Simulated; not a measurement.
# Sc2Hg2O8, a composed functional: a self-consistent calculation at fixed positions

Program: an electronic-structure code (development build), plane waves with its own PAW datasets. The cell is a slab in vacuum. It was generated, and needn't be a real material.

## Input

Lengths are in Å, energies in eV and positions fractional. Keys for the starting density, mixing and convergence are left out.

```yaml
crystal:
  lattice:
    - [6.22202, 0.0, 0.0]
    - [-1.802729, -5.967202, 0.0]
    - [0.0, 0.0, 20.81123192]
  atoms:
    - { symbol: Sc, position: [0.950838, 0.053759, 0.40843329] }
    - { symbol: Sc, position: [0.112901, 0.887222, 0.59156671] }
    - { symbol: Hg, position: [0.699889, 0.270622, 0.52608572] }
    - { symbol: Hg, position: [0.335013, 0.667084, 0.47104009] }
    - { symbol: O, position: [0.890995, 0.082734, 0.54118071] }
    - { symbol: O, position: [0.192399, 0.402587, 0.42676715] }
    - { symbol: O, position: [0.706357, 0.333274, 0.44447876] }
    - { symbol: O, position: [0.600602, 0.795378, 0.43231418] }
    - { symbol: O, position: [0.154732, 0.878635, 0.46951069] }
    - { symbol: O, position: [0.481162, 0.184652, 0.57603258] }
    - { symbol: O, position: [0.343089, 0.645225, 0.55818953] }
    - { symbol: O, position: [0.847022, 0.566103, 0.58038755] }
kpoints:
  mp_grid: { grid: [3, 3, 1], shift: [0.5, 0.0, 0.0] }
magnetization:
  spin_polarized: false
scf:
  occupations: { method: fermi_dirac }
  lower_state_search: "off"
hamiltonian:
  pseudopotentials: { kind: paw }
  xc: { exchange: r2scan, correlation: pbe }
efield:
  axis: 3
  dipole_correction: true
basis:
  ecutwfc: 500
```

## Result

- Free energy: -36456.9514 eV per cell, -3038.0793 eV per atom (its zero depends on the PAW datasets)
- Energy extrapolated to zero smearing: -36456.7553 eV per cell
- Valence electrons: 110
- k-points at the start of the run: 5
- Spin: not polarised

Electrons near each atom are the smooth valence density's integral over a sphere (radii in Å: Sc 1.40, Hg 1.40, O 0.95). The spheres may overlap, only waves up to 11 Å⁻¹ are summed, and the values aren't ionic charges.

| Atom | Electrons |
|---|---|
| Sc 1 | 9.08 |
| Sc 2 | 9.10 |
| Hg 3 | 20.07 |
| Hg 4 | 19.74 |
| O 5 | 5.60 |
| O 6 | 5.63 |
| O 7 | 5.69 |
| O 8 | 5.68 |
| O 9 | 5.61 |
| O 10 | 5.84 |
| O 11 | 5.61 |
| O 12 | 5.51 |

Long-wave Fourier components of the smooth valence density, as its integral over the cell times exp(-iG·r), in electrons:

| h k l | d, Å | Re | Im |
|---|---|---|---|
| 0 0 1 | 20.811 | -101 | 0.69 |
| 0 0 2 | 10.406 | 78.2 | -0.92 |
| 0 0 3 | 6.937 | -47.0 | 0.45 |
| 0 1 0 | 5.967 | 0.56 | 0.73 |
| 1 0 0 | 5.956 | -1.16 | 0.28 |
| 0 1 1 | 5.736 | 1.63 | -0.04 |
| 0 1 -1 | 5.736 | -0.50 | -0.85 |
| 1 0 1 | 5.726 | 0.53 | -0.65 |
| 1 0 -1 | 5.726 | 4.81 | -0.21 |
| 0 0 4 | 5.203 | 16.0 | 0.67 |
| 0 1 2 | 5.176 | -6.66 | -1.36 |
| 0 1 -2 | 5.176 | -0.10 | 0.84 |
| 1 0 2 | 5.169 | -1.57 | 0.96 |
| 1 0 -2 | 5.169 | -11.4 | 0.65 |

This state isn't known to be the ground state.
